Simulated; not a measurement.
# O6Na4K2B2, r2SCAN: a self-consistent calculation at fixed positions

Program: an electronic-structure code (development build), plane waves with its own PAW datasets. The cell is disordered. It was generated, and needn't be a real material.

## Input

Lengths are in Å, energies in eV and positions fractional. Keys for the starting density, mixing and convergence are left out.

```yaml
crystal:
  lattice:
    - [5.928641, 0.187874, -0.592886]
    - [0.210423, 5.933026, 0.29716]
    - [0.366751, 0.24139, 5.364532]
  atoms:
    - { symbol: O, position: [0.116257, 0.084345, 0.127606] }
    - { symbol: O, position: [0.903523, 0.526222, 0.377211] }
    - { symbol: Na, position: [0.228053, 0.639652, 0.254399] }
    - { symbol: Na, position: [0.550949, 0.849404, 0.535684] }
    - { symbol: Na, position: [0.132976, 0.20327, 0.724007] }
    - { symbol: Na, position: [0.646642, 0.609578, 0.011167] }
    - { symbol: O, position: [0.956591, 0.257963, 0.35366] }
    - { symbol: O, position: [0.358639, 0.390757, 0.004674] }
    - { symbol: O, position: [0.869647, 0.582331, 0.689279] }
    - { symbol: O, position: [0.346134, 0.945363, 0.062959] }
    - { symbol: K, position: [0.581446, 0.348421, 0.535274] }
    - { symbol: K, position: [0.711723, 0.099005, 0.057381] }
    - { symbol: B, position: [0.013813, 0.388889, 0.062065] }
    - { symbol: B, position: [0.904015, 0.81515, 0.370044] }
kpoints:
  mp_grid: { grid: [3, 3, 4], shift: [0.5, 0.5, 0.5] }
magnetization:
  spin_polarized: false
scf:
  occupations: { method: cold, width: 0.0164 }
  lower_state_search: "off"
hamiltonian:
  pseudopotentials: { kind: paw }
  xc: r2scan
basis:
  ecutwfc: 500
```

## Result

- Free energy: -12745.3493 eV per cell, -910.3821 eV per atom (its zero depends on the PAW datasets)
- Energy extrapolated to zero smearing: -12745.3493 eV per cell
- Valence electrons: 96
- k-points at the start of the run: 18
- Spin: not polarised

Electrons near each atom are the smooth valence density's integral over a sphere (radii in Å: O 0.95, Na 1.40, K 1.40, B 1.15). The spheres may overlap, only waves up to 11 Å⁻¹ are summed, and the values aren't ionic charges.

| Atom | Electrons |
|---|---|
| O 1 | 5.54 |
| O 2 | 5.66 |
| Na 3 | 8.75 |
| Na 4 | 8.38 |
| Na 5 | 8.52 |
| Na 6 | 8.58 |
| O 7 | 5.66 |
| O 8 | 5.56 |
| O 9 | 5.51 |
| O 10 | 5.56 |
| K 11 | 7.98 |
| K 12 | 8.13 |
| B 13 | 2.51 |
| B 14 | 2.44 |

Long-wave Fourier components of the smooth valence density, as its integral over the cell times exp(-iG·r), in electrons:

| h k l | d, Å | Re | Im |
|---|---|---|---|
| 1 0 0 | 5.946 | 1.37 | 3.03 |
| 0 1 0 | 5.904 | -8.43 | -5.98 |
| 0 0 1 | 5.354 | 4.64 | -11.7 |
| 1 1 0 | 4.332 | -7.14 | -16.6 |
| 0 1 1 | 4.177 | 10.4 | -2.95 |
| 1 -1 0 | 4.060 | 1.14 | 3.79 |
| 1 0 -1 | 4.052 | -0.52 | -3.62 |
| 1 0 1 | 3.909 | -9.08 | -12.8 |
| 0 1 -1 | 3.784 | -0.20 | -2.54 |
| 1 1 1 | 3.447 | 10.8 | -10.3 |
| 1 -1 -1 | 3.390 | 3.95 | -12.2 |
| 1 1 -1 | 3.294 | 0.76 | 12.0 |
| 1 -1 1 | 3.099 | 14.4 | 12.5 |
| 2 0 0 | 2.973 | -0.86 | -9.12 |

This state isn't known to be the ground state.
